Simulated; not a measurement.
# N8Al4Ge3, r2SCAN: a self-consistent calculation at fixed positions

Program: an electronic-structure code (development build), plane waves with its own PAW datasets. The cell is a crystal's, with a point defect. It was generated, and needn't be a real material.

## Input

Lengths are in Å, energies in eV and positions fractional. Keys for the starting density, mixing and convergence are left out.

```yaml
crystal:
  lattice:
    - [5.508181, 0.051382, 0.117522]
    - [0.06068, 6.366164, 0.159799]
    - [0.11192, 0.128861, 5.097005]
  atoms:
    - { symbol: "N", position: [0.065198, 0.105841, 0.348078] }
    - { symbol: "N", position: [0.929682, 0.883788, 0.874755] }
    - { symbol: "N", position: [0.408712, 0.62003, 0.881204] }
    - { symbol: "N", position: [0.587229, 0.391209, 0.367216] }
    - { symbol: Al, position: [0.081959, 0.635701, 0.00926] }
    - { symbol: Al, position: [0.904302, 0.381898, 0.501359] }
    - { symbol: Al, position: [0.413186, 0.115058, 0.480214] }
    - { symbol: Al, position: [0.584706, 0.879218, 0.990962] }
    - { symbol: Ge, position: [0.08172, 0.124444, 0.974637] }
    - { symbol: Ge, position: [0.408957, 0.602065, 0.511425] }
    - { symbol: Ge, position: [0.591993, 0.375176, 0.010653] }
    - { symbol: "N", position: [0.10942, 0.6404, 0.388401] }
    - { symbol: "N", position: [0.904384, 0.36317, 0.881881] }
    - { symbol: "N", position: [0.404179, 0.139691, 0.893604] }
    - { symbol: "N", position: [0.585739, 0.839765, 0.385024] }
kpoints:
  mp_grid: { grid: [3, 3, 4], shift: [0.0, 0.0, 0.5] }
magnetization:
  spin_polarized: false
scf:
  occupations: { method: fermi_dirac }
  lower_state_search: "off"
hamiltonian:
  pseudopotentials: { kind: paw }
  xc: r2scan
basis:
  ecutwfc: 500
```

## Result

- Free energy: -18155.6974 eV per cell, -1210.3798 eV per atom (its zero depends on the PAW datasets)
- Energy extrapolated to zero smearing: -18155.6962 eV per cell
- Valence electrons: 94
- k-points at the start of the run: 18
- Spin: not polarised

Electrons near each atom are the smooth valence density's integral over a sphere (radii in Å: N 1.02, Al 1.40, Ge 1.40). The spheres may overlap, only waves up to 11 Å⁻¹ are summed, and the values aren't ionic charges.

| Atom | Electrons |
|---|---|
| N 1 | 4.83 |
| N 2 | 5.00 |
| N 3 | 5.10 |
| N 4 | 5.25 |
| Al 5 | 2.97 |
| Al 6 | 2.82 |
| Al 7 | 2.42 |
| Al 8 | 2.72 |
| Ge 9 | 14.28 |
| Ge 10 | 14.38 |
| Ge 11 | 14.08 |
| N 12 | 4.98 |
| N 13 | 5.19 |
| N 14 | 5.11 |
| N 15 | 4.90 |

Long-wave Fourier components of the smooth valence density, as its integral over the cell times exp(-iG·r), in electrons:

| h k l | d, Å | Re | Im |
|---|---|---|---|
| 0 1 0 | 6.359 | -9.93 | -8.69 |
| 1 0 0 | 5.504 | -9.16 | -6.32 |
| 0 0 1 | 5.089 | 12.1 | 0.56 |
| 1 1 0 | 4.197 | 25.8 | -9.72 |
| 1 -1 0 | 4.127 | 16.0 | 2.72 |
| 0 1 1 | 4.073 | 10.1 | -20.6 |
| 0 1 -1 | 3.880 | 8.51 | -22.4 |
| 1 0 1 | 3.818 | 10.9 | 7.50 |
| 1 0 -1 | 3.659 | 7.90 | 4.02 |
| 1 1 1 | 3.347 | 2.71 | -6.14 |
| 1 -1 -1 | 3.206 | 9.84 | -16.9 |
| 1 -1 1 | 3.205 | 6.69 | -15.5 |
| 0 2 0 | 3.180 | 1.66 | -9.37 |
| 1 1 -1 | 3.139 | 1.64 | -5.50 |

This state isn't known to be the ground state.
